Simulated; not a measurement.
# YbS2K, PBE: a self-consistent calculation at fixed positions

Program: an electronic-structure code (development build), plane waves with its own PAW datasets. The cell is a known structure type with other elements put in, then strained and with its atoms displaced. It was generated, and needn't be a real material.

## Input

Lengths are in Å, energies in eV and positions fractional. Keys for the starting density, mixing and convergence are left out.

```yaml
crystal:
  lattice:
    - [2.104241, 3.670596, -0.015733]
    - [-1.986715, 3.602742, -0.039197]
    - [6.0e-05, -2.477473, 6.962368]
  atoms:
    - { symbol: Yb, position: [0.001582, 0.00989, 0.007575] }
    - { symbol: S, position: [0.237857, 0.269148, 0.773538] }
    - { symbol: S, position: [0.754051, 0.739041, 0.223522] }
    - { symbol: K, position: [0.509541, 0.500318, 0.499012] }
kpoints:
  mp_grid: { grid: [5, 5, 3], shift: [0.0, 0.5, 0.5] }
magnetization:
  spin_polarized: false
scf:
  occupations: { method: fermi_dirac }
  lower_state_search: "off"
hamiltonian:
  pseudopotentials: { kind: paw }
  xc: pbe
basis:
  ecutwfc: 420
```

## Result

- Free energy: -17143.1079 eV per cell, -4285.7770 eV per atom (its zero depends on the PAW datasets)
- Energy extrapolated to zero smearing: -17142.9959 eV per cell
- Valence electrons: 45
- k-points at the start of the run: 38
- Spin: not polarised

Electrons near each atom are the smooth valence density's integral over a sphere (radii in Å: Yb 1.40, S 1.32, K 1.40). The spheres may overlap, only waves up to 11 Å⁻¹ are summed, and the values aren't ionic charges.

| Atom | Electrons |
|---|---|
| Yb 1 | 21.87 |
| S 2 | 5.28 |
| S 3 | 5.33 |
| K 4 | 7.90 |

Long-wave Fourier components of the smooth valence density, as its integral over the cell times exp(-iG·r), in electrons:

| h k l | d, Å | Re | Im |
|---|---|---|---|
| 0 0 1 | 6.943 | 15.7 | -1.06 |
| 1 1 -1 | 3.590 | 11.3 | -0.05 |
| 1 0 0 | 3.563 | 12.4 | 0.19 |
| 0 0 2 | 3.472 | 16.9 | -1.73 |
| 0 1 0 | 3.456 | 11.2 | -1.06 |
| 1 1 0 | 3.416 | 16.6 | -1.61 |
| 1 0 -1 | 3.412 | 16.7 | 0.18 |
| 0 1 -1 | 3.348 | 16.6 | -0.08 |
| 1 1 -2 | 3.002 | 26.6 | -0.10 |
| 1 0 1 | 2.973 | 26.5 | -1.02 |
| 0 1 1 | 2.890 | 25.6 | -1.81 |
| 1 0 -2 | 2.727 | 9.17 | 1.63 |
| 1 1 1 | 2.718 | 9.79 | -1.59 |
| 0 1 -2 | 2.710 | 9.82 | 0.61 |

This state isn't known to be the ground state.
